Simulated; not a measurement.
# NiTiSn, PBE: a self-consistent calculation at fixed positions

Program: an electronic-structure code (development build), plane waves with its own PAW datasets. The cell matches entry 1540336 of the Crystallography Open Database, at 0.989 times its volume per atom.

## Input

Lengths are in Å, energies in eV and positions fractional. Keys for the starting density, mixing and convergence are left out.

```yaml
crystal:
  lattice:
    - [0.0, 2.957162, 2.957162]
    - [2.957162, 0.0, 2.957162]
    - [2.957162, 2.957162, 0.0]
  atoms:
    - { symbol: Ni, position: [0.0, 0.0, 0.0] }
    - { symbol: Ti, position: [0.25, 0.25, 0.25] }
    - { symbol: Sn, position: [0.5, 0.5, 0.5] }
kpoints:
  mp_grid: { grid: [5, 5, 5], shift: [0.0, 0.0, 0.0] }
magnetization:
  spin_polarized: false
scf:
  occupations: { method: fermi_dirac }
  lower_state_search: "off"
hamiltonian:
  pseudopotentials: { kind: paw }
  xc: pbe
basis:
  ecutwfc: 420
```

## Result

- Free energy: -14362.8629 eV per cell, -4787.6210 eV per atom (its zero depends on the PAW datasets)
- Energy extrapolated to zero smearing: -14362.8293 eV per cell
- Valence electrons: 44
- k-points at the start of the run: 10
- Spin: not polarised

Electrons near each atom are the smooth valence density's integral over a sphere (radii in Å: Ni 1.38, Ti 1.40, Sn 1.40). The spheres may overlap, only waves up to 11 Å⁻¹ are summed, and the values aren't ionic charges.

| Atom | Electrons |
|---|---|
| Ni 1 | 17.69 |
| Ti 2 | 11.36 |
| Sn 3 | 12.56 |

Long-wave Fourier components of the smooth valence density, as its integral over the cell times exp(-iG·r), in electrons:

| h k l | d, Å | Re | Im |
|---|---|---|---|
| 0 1 0 | 3.415 | 5.36 | -8.00 |
| 1 0 0 | 3.415 | 5.36 | -8.00 |
| 0 0 1 | 3.415 | 5.36 | -8.00 |
| 1 1 1 | 3.415 | 5.36 | 8.00 |
| 0 1 1 | 2.957 | 14.3 | 0.00 |
| 1 0 1 | 2.957 | 14.3 | 0.00 |
| 1 1 0 | 2.957 | 14.3 | 0.00 |
| 0 1 -1 | 2.091 | 21.5 | 0.00 |
| 1 0 -1 | 2.091 | 21.5 | 0.00 |
| 1 1 2 | 2.091 | 21.5 | 0.00 |
| 1 2 1 | 2.091 | 21.5 | 0.00 |
| 1 -1 0 | 2.091 | 21.5 | 0.00 |
| 2 1 1 | 2.091 | 21.5 | 0.00 |
| 0 2 1 | 1.783 | 5.03 | 4.07 |

This state isn't known to be the ground state.
